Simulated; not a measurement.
# Si2Ti2Gd2, r2SCAN +U: a self-consistent calculation at fixed positions

Program: an electronic-structure code (development build), plane waves with its own PAW datasets. The cell is a known structure type with other elements put in, at an estimated volume. It was generated, and needn't be a real material.

## Input

Lengths are in Å, energies in eV and positions fractional. Keys for the starting density, mixing and convergence are left out.

```yaml
crystal:
  lattice:
    - [2.11978853, 3.6715763, 0.0]
    - [-2.11978853, 3.6715763, 0.0]
    - [0.0, 0.0, 7.22678486]
  atoms:
    - { symbol: Si, position: [0.3333, 0.3334, 0.75] }
    - { symbol: Si, position: [0.6666, 0.6667, 0.25] }
    - { symbol: Ti, position: [0.3333, 0.3334, 0.25], spin: 1.0 }
    - { symbol: Ti, position: [0.6666, 0.6667, 0.75], spin: 1.0 }
    - { symbol: Gd, position: [0.0, 0.0, 0.0], spin: 7.0 }
    - { symbol: Gd, position: [0.0, 0.0, 0.5], spin: 7.0 }
kpoints:
  mp_grid: { grid: [5, 5, 3], shift: [0.0, 0.0, 0.5] }
magnetization:
  spin_polarized: true
scf:
  occupations: { method: fermi_dirac, width: 0.0721 }
hamiltonian:
  pseudopotentials: { kind: paw }
  xc: r2scan
  hubbard:
    projectors: all-electron-ortho-atomic
    sites: [{ species: Ti, l: d, u_eff: 3.52 }]
basis:
  ecutwfc: 500
```

## Result

- Free energy: -24975.1999 eV per cell, -4162.5333 eV per atom (its zero depends on the PAW datasets)
- Energy extrapolated to zero smearing: -24975.1788 eV per cell
- Valence electrons: 68
- k-points at the start of the run: 18
- Spin: collinear
- Total spin moment of the cell: about 19.4 μB

Electrons near each atom are the smooth valence density's integral over a sphere (radii in Å: Si 1.40, Ti 1.40, Gd 1.40). The spheres may overlap, only waves up to 11 Å⁻¹ are summed, and the values aren't ionic charges. The spin moments are the program's own, from other spheres that don't overlap.

| Atom | Electrons | Spin moment, μB |
|---|---|---|
| Si 1 | 3.72 | -0.14 |
| Si 2 | 3.72 | -0.14 |
| Ti 3 | 11.17 | 1.52 |
| Ti 4 | 11.17 | 1.52 |
| Gd 5 | 15.90 | 7.33 |
| Gd 6 | 15.90 | 7.33 |

Long-wave Fourier components of the smooth valence density, as its integral over the cell times exp(-iG·r), in electrons:

| h k l | d, Å | Re | Im |
|---|---|---|---|
| 0 1 0 | 3.672 | 14.1 | 0.03 |
| 1 0 0 | 3.672 | 14.1 | -0.03 |
| 1 1 0 | 3.672 | 14.1 | 0.00 |
| 0 0 2 | 3.613 | 3.63 | 0.00 |
| 0 1 1 | 3.273 | -11.0 | 0.02 |
| 0 1 -1 | 3.273 | 11.0 | -0.02 |
| 1 0 1 | 3.273 | -11.0 | -0.02 |
| 1 0 -1 | 3.273 | 11.0 | 0.02 |
| 1 1 1 | 3.273 | 11.0 | 0.00 |
| 1 1 -1 | 3.273 | -11.0 | 0.00 |
| 0 1 2 | 2.575 | 25.0 | -0.02 |
| 0 1 -2 | 2.575 | 25.0 | -0.02 |
| 1 0 2 | 2.575 | 25.0 | 0.02 |
| 1 0 -2 | 2.575 | 25.0 | 0.02 |

This state isn't known to be the ground state.
